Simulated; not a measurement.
# SrSbZr2F11, a composed functional: a self-consistent calculation at fixed positions

Program: an electronic-structure code (development build), plane waves with its own PAW datasets. The cell is a known structure type with other elements put in, at an estimated volume, with no exact symmetry. It was generated, and needn't be a real material.

## Input

Lengths are in Å, energies in eV and positions fractional. Keys for the starting density, mixing and convergence are left out.

```yaml
crystal:
  lattice:
    - [4.67559498, 3.56310754, -0.01215723]
    - [4.70706827, -3.60552594, -0.04451289]
    - [3.57035031, -0.04922949, -7.13262046]
  atoms:
    - { symbol: Sr, position: [0.994879, 0.004396, 0.988854] }
    - { symbol: Sb, position: [0.001291, 0.998019, 0.507464] }
    - { symbol: Zr, position: [0.494981, 0.495816, 0.764065] }
    - { symbol: Zr, position: [0.498849, 0.49632, 0.238868] }
    - { symbol: F, position: [0.506588, 0.485833, 0.499225] }
    - { symbol: F, position: [0.321669, 0.68419, 0.003312] }
    - { symbol: F, position: [0.661947, 0.341786, 0.993258] }
    - { symbol: F, position: [0.267817, 0.254863, 0.355602] }
    - { symbol: F, position: [0.756453, 0.739085, 0.64717] }
    - { symbol: F, position: [0.254642, 0.258091, 0.893865] }
    - { symbol: F, position: [0.735962, 0.735624, 0.11193] }
    - { symbol: F, position: [0.226324, 0.816125, 0.696707] }
    - { symbol: F, position: [0.206781, 0.768849, 0.291037] }
    - { symbol: F, position: [0.76959, 0.186584, 0.31035] }
    - { symbol: F, position: [0.80501, 0.20835, 0.69459] }
kpoints:
  mp_grid: { grid: [4, 4, 3], shift: [0.0, 0.5, 0.5] }
magnetization:
  spin_polarized: false
scf:
  occupations: { method: fermi_dirac }
  lower_state_search: "off"
hamiltonian:
  pseudopotentials: { kind: paw }
  xc: { exchange: { pbe: 0.86, slater: 0.14 }, correlation: pbe }
basis:
  ecutwfc: 420
```

## Result

- Free energy: -27175.7446 eV per cell, -1811.7163 eV per atom (its zero depends on the PAW datasets)
- Energy extrapolated to zero smearing: -27175.5784 eV per cell
- Valence electrons: 126
- k-points at the start of the run: 24
- Spin: not polarised

Electrons near each atom are the smooth valence density's integral over a sphere (radii in Å: Sr 1.40, Sb 1.40, Zr 1.40, F 0.96). The spheres may overlap, only waves up to 11 Å⁻¹ are summed, and the values aren't ionic charges.

| Atom | Electrons |
|---|---|
| Sr 1 | 8.19 |
| Sb 2 | 13.05 |
| Zr 3 | 10.23 |
| Zr 4 | 10.41 |
| F 5 | 6.76 |
| F 6 | 6.74 |
| F 7 | 6.75 |
| F 8 | 6.76 |
| F 9 | 6.73 |
| F 10 | 6.77 |
| F 11 | 6.77 |
| F 12 | 6.73 |
| F 13 | 6.73 |
| F 14 | 6.72 |
| F 15 | 6.73 |

Long-wave Fourier components of the smooth valence density, as its integral over the cell times exp(-iG·r), in electrons:

| h k l | d, Å | Re | Im |
|---|---|---|---|
| 0 0 1 | 7.111 | -3.00 | 1.07 |
| 0 1 0 | 5.453 | -5.27 | -0.42 |
| 1 0 0 | 5.433 | -6.95 | -0.42 |
| 0 1 1 | 5.143 | -9.37 | 3.32 |
| 1 0 1 | 5.078 | -9.92 | 1.37 |
| 1 1 1 | 4.638 | -2.86 | -0.65 |
| 1 1 0 | 4.182 | 51.0 | 1.25 |
| 1 0 -1 | 3.820 | -5.45 | -3.41 |
| 0 1 -1 | 3.807 | -7.29 | -0.33 |
| 1 1 2 | 3.643 | -3.47 | -1.22 |
| 1 -1 0 | 3.584 | 32.1 | -1.68 |
| 0 0 2 | 3.555 | 0.19 | -0.01 |
| 0 1 2 | 3.502 | 36.1 | -2.05 |
| 1 0 2 | 3.466 | 33.7 | -1.00 |

This state isn't known to be the ground state.
